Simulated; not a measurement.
# Ce3InN, r2SCAN with spin-orbit coupling: a self-consistent calculation at fixed positions

Program: an electronic-structure code (development build), plane waves with its own PAW datasets. The cell is a known structure type with other elements put in, at an estimated volume. It was generated, and needn't be a real material.

## Input

Lengths are in Å, energies in eV and positions fractional. Keys for the starting density, mixing and convergence are left out.

```yaml
crystal:
  lattice:
    - [5.034009, 0.0, 0.0]
    - [0.0, 5.034009, 0.0]
    - [0.0, 0.0, 5.034009]
  atoms:
    - { symbol: Ce, position: [0.5, 0.5, 0.0], spin: 1, spin_axis: [1.0, 0.0, 0.0] }
    - { symbol: Ce, position: [0.0, 0.5, 0.5], spin: 1, spin_axis: [1.0, 0.0, 0.0] }
    - { symbol: Ce, position: [0.5, 0.0, 0.5], spin: 1, spin_axis: [1.0, 0.0, 0.0] }
    - { symbol: In, position: [0.0, 0.0, 0.0] }
    - { symbol: "N", position: [0.5, 0.5, 0.5] }
kpoints:
  mp_grid: { grid: [4, 4, 4], shift: [0.5, 0.5, 0.5] }
magnetization:
  noncollinear: true
  spin_orbit: true
scf:
  occupations: { method: fermi_dirac, width: 0.0543 }
hamiltonian:
  pseudopotentials: { kind: paw_fr }
  xc: r2scan
basis:
  ecutwfc: 500
```

## Result

- Free energy: -25717.2428 eV per cell, -5143.4486 eV per atom (its zero depends on the PAW datasets)
- Energy extrapolated to zero smearing: -25717.2149 eV per cell
- Valence electrons: 54
- k-points at the start of the run: 6
- Spin: spinor wavefunctions
- Total spin moment of the cell: about (3.1, 0.0, 0.0) μB

Electrons near each atom are the smooth valence density's integral over a sphere (radii in Å: Ce 1.40, In 1.40, N 1.02). The spheres may overlap, only waves up to 11 Å⁻¹ are summed, and the values aren't ionic charges. The spin moments are the program's own, under a smooth weight round each atom that overlaps its neighbours', so an atom can show some of a neighbour's spin and they needn't add up to the total.

| Atom | Electrons | Spin moment (x, y, z), μB |
|---|---|---|
| Ce 1 | 9.37 | 0.85, 0.00, 0.00 |
| Ce 2 | 9.37 | 0.85, 0.00, 0.00 |
| Ce 3 | 9.37 | 0.85, 0.00, 0.00 |
| In 4 | 11.51 | -0.05, 0.00, 0.00 |
| N 5 | 4.86 | -0.05, 0.00, 0.00 |

Long-wave Fourier components of the smooth valence density, as its integral over the cell times exp(-iG·r), in electrons:

| h k l | d, Å | Re | Im |
|---|---|---|---|
| 0 0 1 | 5.034 | -2.10 | 0.00 |
| 0 1 0 | 5.034 | -2.10 | 0.00 |
| 1 0 0 | 5.034 | -2.10 | 0.00 |
| 0 1 1 | 3.560 | 6.80 | 0.00 |
| 0 1 -1 | 3.560 | 6.80 | 0.00 |
| 1 0 1 | 3.560 | 6.80 | 0.00 |
| 1 0 -1 | 3.560 | 6.80 | 0.00 |
| 1 1 0 | 3.560 | 6.80 | 0.00 |
| 1 -1 0 | 3.560 | 6.80 | 0.00 |
| 1 1 1 | 2.906 | 16.8 | 0.00 |
| 1 1 -1 | 2.906 | 16.8 | 0.00 |
| 1 -1 1 | 2.906 | 16.8 | 0.00 |
| 1 -1 -1 | 2.906 | 16.8 | 0.00 |
| 0 0 2 | 2.517 | 18.9 | 0.00 |

This state isn't known to be the ground state. An open f shell has many self-consistent states, and a run often ends in a higher one.
